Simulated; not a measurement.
# Cu5Zr, PBE: a self-consistent calculation at fixed positions

Program: an electronic-structure code (development build), plane waves with its own PAW datasets. The cell is disordered. It was generated, and needn't be a real material.

## Input

Lengths are in Å, energies in eV and positions fractional. Keys for the starting density, mixing and convergence are left out.

```yaml
crystal:
  lattice:
    - [4.501657, -0.375684, -0.584688]
    - [-0.103013, 4.637046, -0.156631]
    - [-0.122487, 0.436289, 4.403194]
  atoms:
    - { symbol: Cu, position: [0.13776, 0.880613, 0.881054] }
    - { symbol: Cu, position: [0.50824, 0.184489, 0.527802] }
    - { symbol: Cu, position: [0.472822, 0.432242, 0.02387] }
    - { symbol: Cu, position: [0.937725, 0.327162, 0.891032] }
    - { symbol: Cu, position: [0.651281, 0.931057, 0.125107] }
    - { symbol: Zr, position: [0.123979, 0.58428, 0.40234] }
kpoints:
  mp_grid: { grid: [4, 4, 4], shift: [0.0, 0.5, 0.0] }
magnetization:
  spin_polarized: false
scf:
  occupations: { method: fermi_dirac }
  lower_state_search: "off"
hamiltonian:
  pseudopotentials: { kind: paw }
  xc: pbe
basis:
  ecutwfc: 420
```

## Result

- Free energy: -37308.2572 eV per cell, -6218.0429 eV per atom (its zero depends on the PAW datasets)
- Energy extrapolated to zero smearing: -37308.1985 eV per cell
- Valence electrons: 107
- k-points at the start of the run: 32
- Spin: not polarised

Electrons near each atom are the smooth valence density's integral over a sphere (radii in Å: Cu 1.40, Zr 1.40). The spheres may overlap, only waves up to 11 Å⁻¹ are summed, and the values aren't ionic charges.

| Atom | Electrons |
|---|---|
| Cu 1 | 18.67 |
| Cu 2 | 18.54 |
| Cu 3 | 18.79 |
| Cu 4 | 18.84 |
| Cu 5 | 18.64 |
| Zr 6 | 10.08 |

Long-wave Fourier components of the smooth valence density, as its integral over the cell times exp(-iG·r), in electrons:

| h k l | d, Å | Re | Im |
|---|---|---|---|
| 0 1 0 | 4.612 | 3.73 | -14.4 |
| 1 0 0 | 4.475 | -10.6 | -0.62 |
| 0 0 1 | 4.362 | 30.1 | 5.66 |
| 1 0 -1 | 3.403 | -1.59 | -13.7 |
| 1 -1 0 | 3.368 | -13.7 | -6.32 |
| 0 1 1 | 3.251 | 6.50 | 6.16 |
| 0 1 -1 | 3.092 | -11.8 | 6.96 |
| 1 1 0 | 3.075 | 5.85 | 18.8 |
| 1 0 1 | 2.903 | 17.5 | 22.4 |
| 1 -1 -1 | 2.892 | -2.89 | 20.0 |
| 1 1 -1 | 2.607 | 1.37 | -30.5 |
| 1 -1 1 | 2.486 | 26.9 | 7.98 |
| 1 1 1 | 2.429 | 31.8 | -0.61 |
| 0 2 0 | 2.306 | 3.62 | 29.1 |

This state isn't known to be the ground state.
